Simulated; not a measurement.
# Mo2Te2Co2, PBE: a self-consistent calculation at fixed positions

Program: an electronic-structure code (development build), plane waves with its own PAW datasets. The cell is strained, with displaced atoms. It was generated, and needn't be a real material.

## Input

Lengths are in Å, energies in eV and positions fractional. Keys for the starting density, mixing and convergence are left out.

```yaml
crystal:
  lattice:
    - [5.323329, 0.037881, -0.00158]
    - [0.0365, 5.101526, -0.017312]
    - [-0.002665, -0.030304, 8.918567]
  atoms:
    - { symbol: Mo, position: [0.010112, 0.012056, 0.544463] }
    - { symbol: Mo, position: [0.507719, 0.497367, 0.445788] }
    - { symbol: Te, position: [0.966529, 0.030651, 0.027094] }
    - { symbol: Te, position: [0.505344, 0.462621, 0.993823] }
    - { symbol: Co, position: [0.986345, 0.509095, 0.284139] }
    - { symbol: Co, position: [0.483851, 0.987225, 0.721794] }
kpoints:
  mp_grid: { grid: [4, 4, 2], shift: [0.5, 0.0, 0.5] }
magnetization:
  spin_polarized: false
scf:
  occupations: { method: fermi_dirac }
  lower_state_search: "off"
hamiltonian:
  pseudopotentials: { kind: paw }
  xc: pbe
basis:
  ecutwfc: 420
```

## Result

- Free energy: -34106.8355 eV per cell, -5684.4726 eV per atom (its zero depends on the PAW datasets)
- Energy extrapolated to zero smearing: -34106.5058 eV per cell
- Valence electrons: 94
- k-points at the start of the run: 16
- Spin: not polarised

Electrons near each atom are the smooth valence density's integral over a sphere (radii in Å: Mo 1.40, Te 1.40, Co 1.39). The spheres may overlap, only waves up to 11 Å⁻¹ are summed, and the values aren't ionic charges.

| Atom | Electrons |
|---|---|
| Mo 1 | 11.90 |
| Mo 2 | 11.92 |
| Te 3 | 13.80 |
| Te 4 | 13.80 |
| Co 5 | 15.84 |
| Co 6 | 15.80 |

Long-wave Fourier components of the smooth valence density, as its integral over the cell times exp(-iG·r), in electrons:

| h k l | d, Å | Re | Im |
|---|---|---|---|
| 0 0 1 | 8.918 | -1.43 | -2.58 |
| 1 0 0 | 5.323 | -0.26 | 2.77 |
| 0 1 0 | 5.101 | 0.06 | -4.43 |
| 1 0 -1 | 4.572 | -4.63 | 27.9 |
| 1 0 1 | 4.570 | 2.33 | -21.7 |
| 0 0 2 | 4.459 | 13.4 | -1.08 |
| 0 1 -1 | 4.441 | 0.78 | -36.8 |
| 0 1 1 | 4.415 | -0.15 | 27.5 |
| 1 1 0 | 3.709 | 12.5 | -2.11 |
| 1 -1 0 | 3.657 | 11.3 | -1.39 |
| 1 1 -1 | 3.432 | 7.18 | 5.96 |
| 1 0 -2 | 3.419 | 1.02 | 6.16 |
| 1 1 1 | 3.419 | 11.5 | 2.41 |
| 1 0 2 | 3.417 | -0.64 | -1.21 |

This state isn't known to be the ground state.
